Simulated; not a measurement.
# Co2Pt4Cr2Rh4Pb2Mn2, revPBE: a self-consistent calculation at fixed positions

Program: an electronic-structure code (development build), plane waves with its own PAW datasets. The cell is a stack of two films. It was generated, and needn't be a real material.

## Input

Lengths are in Å, energies in eV and positions fractional. Keys for the starting density, mixing and convergence are left out.

```yaml
crystal:
  lattice:
    - [4.102618, 0.029627, 0.027791]
    - [-0.029891, -4.231266, 0.046079]
    - [0.097584, -0.160369, 14.611432]
  atoms:
    - { symbol: Co, position: [0.328644, 0.106122, 0.04364], spin: 3.0 }
    - { symbol: Co, position: [0.24052, 0.03674, 0.259209], spin: 3.0 }
    - { symbol: Pt, position: [0.775932, 0.071844, 0.17103] }
    - { symbol: Pt, position: [0.707451, 0.977781, 0.392424] }
    - { symbol: Pt, position: [0.719044, 0.600603, 0.059017] }
    - { symbol: Pt, position: [0.709485, 0.589862, 0.276403] }
    - { symbol: Cr, position: [0.283942, 0.630422, 0.145887], spin: 3.0 }
    - { symbol: Cr, position: [0.281412, 0.640122, 0.384545], spin: 3.0 }
    - { symbol: Rh, position: [0.911526, 0.40749, 0.542147], spin: 1.0 }
    - { symbol: Rh, position: [0.427847, 0.912284, 0.798373], spin: 1.0 }
    - { symbol: Rh, position: [0.443289, 0.933036, 0.531159], spin: 1.0 }
    - { symbol: Rh, position: [0.979652, 0.410457, 0.801724], spin: 1.0 }
    - { symbol: Pb, position: [0.966779, 0.926253, 0.663245] }
    - { symbol: Pb, position: [0.480859, 0.369278, 0.912121] }
    - { symbol: Mn, position: [0.497721, 0.413964, 0.66559], spin: 4.5 }
    - { symbol: Mn, position: [0.914921, 0.850662, 0.900135], spin: 4.5 }
kpoints:
  mp_grid: { grid: [5, 4, 2], shift: [0.5, 0.5, 0.0] }
magnetization:
  spin_polarized: true
scf:
  occupations: { method: fermi_dirac, width: 0.025 }
hamiltonian:
  pseudopotentials: { kind: paw }
  xc: revpbe
basis:
  ecutwfc: 420
```

## Result

- Free energy: -124417.2984 eV per cell, -7776.0812 eV per atom (its zero depends on the PAW datasets)
- Energy extrapolated to zero smearing: -124417.2815 eV per cell
- Valence electrons: 260
- k-points at the start of the run: 20
- Spin: collinear

Electrons near each atom are the smooth valence density's integral over a sphere (radii in Å: Co 1.39, Pt 1.40, Cr 1.40, Rh 1.40, Pb 1.40, Mn 1.40). The spheres may overlap, only waves up to 11 Å⁻¹ are summed, and the values aren't ionic charges. The spin moments are the program's own, from other spheres that don't overlap.

| Atom | Electrons | Spin moment, μB |
|---|---|---|
| Co 1 | 16.80 | 1.09 |
| Co 2 | 16.82 | 1.56 |
| Pt 3 | 17.26 | 0.14 |
| Pt 4 | 17.35 | 0.04 |
| Pt 5 | 17.35 | 0.04 |
| Pt 6 | 17.33 | 0.04 |
| Cr 7 | 13.77 | -2.24 |
| Cr 8 | 13.62 | -2.43 |
| Rh 9 | 16.16 | 0.29 |
| Rh 10 | 16.45 | 0.24 |
| Rh 11 | 16.40 | 0.17 |
| Rh 12 | 16.48 | 0.25 |
| Pb 13 | 12.26 | -0.02 |
| Pb 14 | 12.58 | -0.01 |
| Mn 15 | 14.26 | 3.63 |
| Mn 16 | 14.55 | 3.43 |

Long-wave Fourier components of the smooth valence density, as its integral over the cell times exp(-iG·r), in electrons:

| h k l | d, Å | Re | Im |
|---|---|---|---|
| 0 0 1 | 14.608 | 8.26 | -12.1 |
| 0 0 2 | 7.304 | -12.8 | -3.94 |
| 0 0 3 | 4.869 | -12.0 | 2.49 |
| 0 1 0 | 4.230 | 13.9 | 14.8 |
| 1 0 0 | 4.102 | -19.7 | 9.51 |
| 0 1 1 | 4.087 | 10.3 | -14.9 |
| 0 1 -1 | 4.040 | -15.6 | 7.78 |
| 1 0 1 | 3.963 | 1.43 | 5.44 |
| 1 0 -1 | 3.935 | -3.36 | -12.8 |
| 0 1 2 | 3.696 | -16.4 | 2.48 |
| 0 0 4 | 3.652 | -8.49 | -23.1 |
| 0 1 -2 | 3.626 | 11.8 | -8.41 |
| 1 0 2 | 3.598 | -9.08 | 6.73 |
| 1 0 -2 | 3.556 | -7.30 | 0.18 |

A later search on this cell and these settings reached a state 2.0 meV per atom lower, so the state above isn't the ground state.
